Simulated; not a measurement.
# Sr4Cu6S4O4, PBE: a self-consistent calculation at fixed positions

Program: an electronic-structure code (development build), plane waves with its own PAW datasets. The cell is a slab in vacuum. It was generated, and needn't be a real material.

## Input

Lengths are in Å, energies in eV and positions fractional. Keys for the starting density, mixing and convergence are left out.

```yaml
crystal:
  lattice:
    - [9.582402, 0.0, 0.0]
    - [0.897545, -3.872994, 0.0]
    - [0.0, 0.0, 25.07525488]
  atoms:
    - { symbol: Sr, position: [0.815234, 0.589728, 0.35150095] }
    - { symbol: Sr, position: [0.901409, 0.556287, 0.50699949] }
    - { symbol: Sr, position: [0.26248, 0.41328, 0.47858037] }
    - { symbol: Sr, position: [0.359336, 0.315413, 0.63524335] }
    - { symbol: Cu, position: [0.041689, 0.97865, 0.40973189] }
    - { symbol: Cu, position: [0.133606, 0.942418, 0.57199781] }
    - { symbol: S, position: [0.713628, 0.145844, 0.4409139] }
    - { symbol: S, position: [0.802086, 0.124529, 0.59988004] }
    - { symbol: S, position: [0.361559, 0.809337, 0.38721598] }
    - { symbol: S, position: [0.467034, 0.780423, 0.54411686] }
    - { symbol: Cu, position: [0.572078, 0.711305, 0.4547785] }
    - { symbol: Cu, position: [0.662192, 0.687422, 0.61210632] }
    - { symbol: Cu, position: [0.515002, 0.240354, 0.37625765] }
    - { symbol: Cu, position: [0.618487, 0.186402, 0.53165396] }
    - { symbol: O, position: [0.040552, 0.484834, 0.41535412] }
    - { symbol: O, position: [0.141268, 0.455819, 0.57452151] }
    - { symbol: O, position: [0.092504, 0.961509, 0.49353225] }
    - { symbol: O, position: [0.173206, 0.923102, 0.64849905] }
kpoints:
  mp_grid: { grid: [2, 5, 1], shift: [0.0, 0.0, 0.0] }
magnetization:
  spin_polarized: false
scf:
  occupations: { method: fermi_dirac }
hamiltonian:
  pseudopotentials: { kind: paw }
  xc: pbe
basis:
  ecutwfc: 420
efield:
  axis: 3
  dipole_correction: true
  amplitude: 0.055
```

## Result

- Free energy: -59812.4582 eV per cell, -3322.9143 eV per atom (its zero depends on the PAW datasets)
- Energy extrapolated to zero smearing: -59812.3338 eV per cell
- Valence electrons: 202
- k-points at the start of the run: 6
- Spin: not polarised

Electrons near each atom are the smooth valence density's integral over a sphere (radii in Å: Sr 1.40, Cu 1.40, S 1.32, O 0.95). The spheres may overlap, only waves up to 11 Å⁻¹ are summed, and the values aren't ionic charges.

| Atom | Electrons |
|---|---|
| Sr 1 | 7.99 |
| Sr 2 | 8.02 |
| Sr 3 | 8.09 |
| Sr 4 | 8.02 |
| Cu 5 | 18.54 |
| Cu 6 | 18.85 |
| S 7 | 5.41 |
| S 8 | 5.25 |
| S 9 | 5.23 |
| S 10 | 5.38 |
| Cu 11 | 18.49 |
| Cu 12 | 18.35 |
| Cu 13 | 18.30 |
| Cu 14 | 18.53 |
| O 15 | 5.60 |
| O 16 | 5.57 |
| O 17 | 5.62 |
| O 18 | 5.45 |

Long-wave Fourier components of the smooth valence density, as its integral over the cell times exp(-iG·r), in electrons:

| h k l | d, Å | Re | Im |
|---|---|---|---|
| 0 0 1 | 25.075 | -170 | -2.53 |
| 0 0 2 | 12.538 | 92.6 | 2.96 |
| 1 0 0 | 9.335 | -14.6 | 7.52 |
| 1 0 1 | 8.748 | 17.3 | -5.31 |
| 1 0 -1 | 8.748 | 5.13 | -7.81 |
| 0 0 3 | 8.358 | -10.4 | -0.94 |
| 1 0 2 | 7.487 | -9.18 | 2.73 |
| 1 0 -2 | 7.487 | 2.31 | 6.07 |
| 0 0 4 | 6.269 | -40.1 | -2.30 |
| 1 0 3 | 6.227 | -3.37 | -1.54 |
| 1 0 -3 | 6.227 | -2.55 | -3.61 |
| 1 0 4 | 5.204 | 7.68 | 2.25 |
| 1 0 -4 | 5.204 | -2.77 | 2.54 |
| 0 0 5 | 5.015 | 47.5 | 5.17 |

This state isn't known to be the ground state.
